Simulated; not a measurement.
# NdO3V, PBE: a self-consistent calculation at fixed positions

Program: an electronic-structure code (development build), plane waves with its own PAW datasets. The cell is strained, with displaced atoms. It was generated, and needn't be a real material.

## Input

Lengths are in Å, energies in eV and positions fractional. Keys for the starting density, mixing and convergence are left out.

```yaml
crystal:
  lattice:
    - [3.956138, -0.021625, -0.040092]
    - [-0.021625, 3.970472, 0.028517]
    - [-0.040092, 0.028517, 3.915452]
  atoms:
    - { symbol: Nd, position: [0.978567, 0.03528, 0.049314] }
    - { symbol: O, position: [0.492245, 0.499387, 0.016223] }
    - { symbol: O, position: [0.988244, 0.485602, 0.46068] }
    - { symbol: O, position: [0.533477, 0.039606, 0.498698] }
    - { symbol: V, position: [0.489343, 0.546376, 0.496144] }
kpoints:
  mp_grid: { grid: [5, 5, 5], shift: [0.0, 0.0, 0.5] }
magnetization:
  spin_polarized: false
scf:
  occupations: { method: fermi_dirac }
  lower_state_search: "off"
hamiltonian:
  pseudopotentials: { kind: paw }
  xc: pbe
basis:
  ecutwfc: 420
```

## Result

- Free energy: -11950.1249 eV per cell, -2390.0250 eV per atom (its zero depends on the PAW datasets)
- Energy extrapolated to zero smearing: -11949.8050 eV per cell
- Valence electrons: 45
- k-points at the start of the run: 63
- Spin: not polarised

Electrons near each atom are the smooth valence density's integral over a sphere (radii in Å: Nd 1.40, O 0.95, V 1.40). The spheres may overlap, only waves up to 11 Å⁻¹ are summed, and the values aren't ionic charges.

| Atom | Electrons |
|---|---|
| Nd 1 | 11.46 |
| O 2 | 5.69 |
| O 3 | 5.70 |
| O 4 | 5.69 |
| V 5 | 13.08 |

Long-wave Fourier components of the smooth valence density, as the integral over the cell of the density times exp(-iG·r), in electrons:

| h k l | d, Å | Re | Im |
|---|---|---|---|
| 0 1 0 | 3.970 | -6.12 | -0.87 |
| 1 0 0 | 3.955 | -6.12 | 1.73 |
| 0 0 1 | 3.914 | -6.46 | -4.72 |
| 1 -1 0 | 2.817 | 8.75 | 5.02 |
| 1 0 -1 | 2.811 | 9.04 | 2.12 |
| 0 1 1 | 2.808 | 8.41 | -2.28 |
| 1 1 0 | 2.787 | 9.79 | -0.84 |
| 0 1 -1 | 2.768 | 9.13 | -1.93 |
| 1 0 1 | 2.755 | 9.40 | -2.30 |
| 1 -1 -1 | 2.314 | 7.91 | 0.24 |
| 1 1 -1 | 2.275 | 8.09 | 1.23 |
| 1 1 1 | 2.266 | 7.51 | -0.64 |
| 1 -1 1 | 2.260 | 8.70 | -1.49 |
| 0 2 0 | 1.985 | 16.1 | -5.30 |

This state isn't known to be the ground state. Spin polarisation was switched off, and a magnetic state may lie much lower.
